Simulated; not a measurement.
# Hg4Br4S4Cu4, a composed functional: a self-consistent calculation at fixed positions

Program: an electronic-structure code (development build), plane waves with its own PAW datasets. The cell is strained, with displaced atoms. It was generated, and needn't be a real material.

## Input

Lengths are in Å, energies in eV and positions fractional. Keys for the starting density, mixing and convergence are left out.

```yaml
crystal:
  lattice:
    - [9.856123, -0.128109, 0.152911]
    - [-0.117547, 9.300725, 0.052799]
    - [0.063218, 0.02379, 4.221658]
  atoms:
    - { symbol: Hg, position: [0.265541, 0.227775, 0.497513] }
    - { symbol: Hg, position: [0.751475, 0.756525, 0.504692] }
    - { symbol: Br, position: [0.274618, 0.00815, 0.9997] }
    - { symbol: Br, position: [0.749426, 0.990068, 0.037076] }
    - { symbol: Hg, position: [0.496651, 0.506066, 0.481297] }
    - { symbol: Hg, position: [0.006797, 0.504751, 0.50904] }
    - { symbol: S, position: [0.50689, 0.227713, 0.538386] }
    - { symbol: S, position: [0.49429, 0.754364, 0.498847] }
    - { symbol: S, position: [0.973024, 0.75493, 0.495629] }
    - { symbol: S, position: [0.019899, 0.257678, 0.488436] }
    - { symbol: Br, position: [0.259506, 0.545921, 0.033095] }
    - { symbol: Br, position: [0.756523, 0.47555, 0.950525] }
    - { symbol: Cu, position: [0.575562, 0.197852, 0.030311] }
    - { symbol: Cu, position: [0.400166, 0.792088, 0.014167] }
    - { symbol: Cu, position: [0.05927, 0.795437, 0.033062] }
    - { symbol: Cu, position: [0.922615, 0.208996, 0.986546] }
kpoints:
  mp_grid: { grid: [2, 2, 4], shift: [0.5, 0.0, 0.0] }
magnetization:
  spin_polarized: false
scf:
  occupations: { method: methfessel_paxton, width: 0.0769 }
  lower_state_search: "off"
hamiltonian:
  pseudopotentials: { kind: paw }
  xc: { exchange: { rpw86: 0.86, rpbe: 0.14 }, correlation: pbe }
basis:
  ecutwfc: 420
```

## Result

- Free energy: -97059.8466 eV per cell, -6066.2404 eV per atom (its zero depends on the PAW datasets)
- Energy extrapolated to zero smearing: -97059.8466 eV per cell
- Valence electrons: 208
- k-points at the start of the run: 8
- Spin: not polarised

Electrons near each atom are the smooth valence density's integral over a sphere (radii in Å: Hg 1.40, Br 1.40, S 1.32, Cu 1.40). The spheres may overlap, only waves up to 11 Å⁻¹ are summed, and the values aren't ionic charges.

| Atom | Electrons |
|---|---|
| Hg 1 | 18.60 |
| Hg 2 | 18.71 |
| Br 3 | 6.09 |
| Br 4 | 6.08 |
| Hg 5 | 18.58 |
| Hg 6 | 18.65 |
| S 7 | 5.44 |
| S 8 | 5.45 |
| S 9 | 5.73 |
| S 10 | 5.47 |
| Br 11 | 6.07 |
| Br 12 | 6.04 |
| Cu 13 | 18.50 |
| Cu 14 | 18.52 |
| Cu 15 | 18.40 |
| Cu 16 | 18.30 |

Long-wave Fourier components of the smooth valence density, as its integral over the cell times exp(-iG·r), in electrons:

| h k l | d, Å | Re | Im |
|---|---|---|---|
| 1 0 0 | 9.850 | -0.83 | -1.21 |
| 0 1 0 | 9.298 | -12.6 | 2.61 |
| 1 -1 0 | 6.851 | 0.44 | -3.78 |
| 1 1 0 | 6.676 | -4.71 | 2.86 |
| 2 0 0 | 4.925 | 34.7 | 10.5 |
| 0 2 0 | 4.649 | -54.1 | -7.59 |
| 2 -1 0 | 4.400 | -19.0 | 3.34 |
| 2 1 0 | 4.306 | -27.2 | 0.16 |
| 1 -2 0 | 4.247 | -7.99 | -6.20 |
| 0 0 1 | 4.220 | 5.10 | -7.36 |
| 1 2 0 | 4.163 | 4.23 | 5.22 |
| 1 0 1 | 3.923 | -0.90 | 3.58 |
| 0 1 1 | 3.860 | 47.8 | -2.87 |
| 1 0 -1 | 3.837 | 5.47 | -3.30 |

This state isn't known to be the ground state.
